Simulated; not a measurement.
# Si3S4Cs2, a composed functional: a self-consistent calculation at fixed positions

Program: an electronic-structure code (development build), plane waves with its own PAW datasets. The cell is a known structure type with other elements put in, then strained and with its atoms displaced. It was generated, and needn't be a real material.

## Input

Lengths are in Å, energies in eV and positions fractional. Keys for the starting density, mixing and convergence are left out.

```yaml
crystal:
  lattice:
    - [-5.402607, 0.056741, 3.305001]
    - [5.325791, -0.103812, 3.174449]
    - [-0.138939, 6.796568, 3.189634]
  atoms:
    - { symbol: Si, position: [0.953952, 0.006422, 0.018838] }
    - { symbol: S, position: [0.712187, 0.974595, 0.217989] }
    - { symbol: S, position: [0.321593, 0.984841, 0.747137] }
    - { symbol: S, position: [0.982098, 0.276842, 0.736025] }
    - { symbol: S, position: [0.049135, 0.728627, 0.22675] }
    - { symbol: Si, position: [0.968035, 0.490841, 0.059581] }
    - { symbol: Si, position: [0.527973, 0.97727, 0.968016] }
    - { symbol: Cs, position: [0.72877, 0.697448, 0.645595] }
    - { symbol: Cs, position: [0.354923, 0.331138, 0.339337] }
kpoints:
  mp_grid: { grid: [4, 4, 3], shift: [0.5, 0.0, 0.5] }
magnetization:
  spin_polarized: false
scf:
  occupations: { method: fermi_dirac, width: 0.0117 }
  lower_state_search: "off"
hamiltonian:
  pseudopotentials: { kind: paw }
  xc: { exchange: { b88: 0.55, slater: 0.45 }, correlation: pbesol }
basis:
  ecutwfc: 420
```

## Result

- Free energy: -16582.0882 eV per cell, -1842.4542 eV per atom (its zero depends on the PAW datasets)
- Energy extrapolated to zero smearing: -16582.0870 eV per cell
- Valence electrons: 54
- k-points at the start of the run: 24
- Spin: not polarised

Electrons near each atom are the smooth valence density's integral over a sphere (radii in Å: Si 1.40, S 1.32, Cs 1.40). The spheres may overlap, only waves up to 11 Å⁻¹ are summed, and the values aren't ionic charges.

| Atom | Electrons |
|---|---|
| Si 1 | 4.06 |
| S 2 | 5.78 |
| S 3 | 5.20 |
| S 4 | 5.25 |
| S 5 | 5.46 |
| Si 6 | 3.23 |
| Si 7 | 3.17 |
| Cs 8 | 6.70 |
| Cs 9 | 6.71 |

Long-wave Fourier components of the smooth valence density, as its integral over the cell times exp(-iG·r), in electrons:

| h k l | d, Å | Re | Im |
|---|---|---|---|
| 0 0 1 | 6.817 | 2.15 | -0.98 |
| 1 -1 0 | 5.361 | 3.32 | 0.11 |
| 1 0 1 | 5.189 | 2.87 | 1.35 |
| 1 0 0 | 5.179 | 3.82 | 2.33 |
| 0 1 0 | 5.139 | 5.31 | 1.76 |
| 0 1 1 | 5.040 | 6.28 | 2.72 |
| 1 -1 1 | 4.277 | -7.82 | 0.67 |
| 1 -1 -1 | 4.154 | -7.39 | 3.42 |
| 0 1 -1 | 3.549 | 3.08 | -0.74 |
| 1 0 2 | 3.535 | 5.90 | -2.77 |
| 1 0 -1 | 3.526 | 3.72 | 0.71 |
| 0 1 2 | 3.452 | 4.37 | -0.66 |
| 0 0 2 | 3.409 | -11.2 | -3.94 |
| 1 1 1 | 3.239 | 16.4 | -1.31 |

This state isn't known to be the ground state.
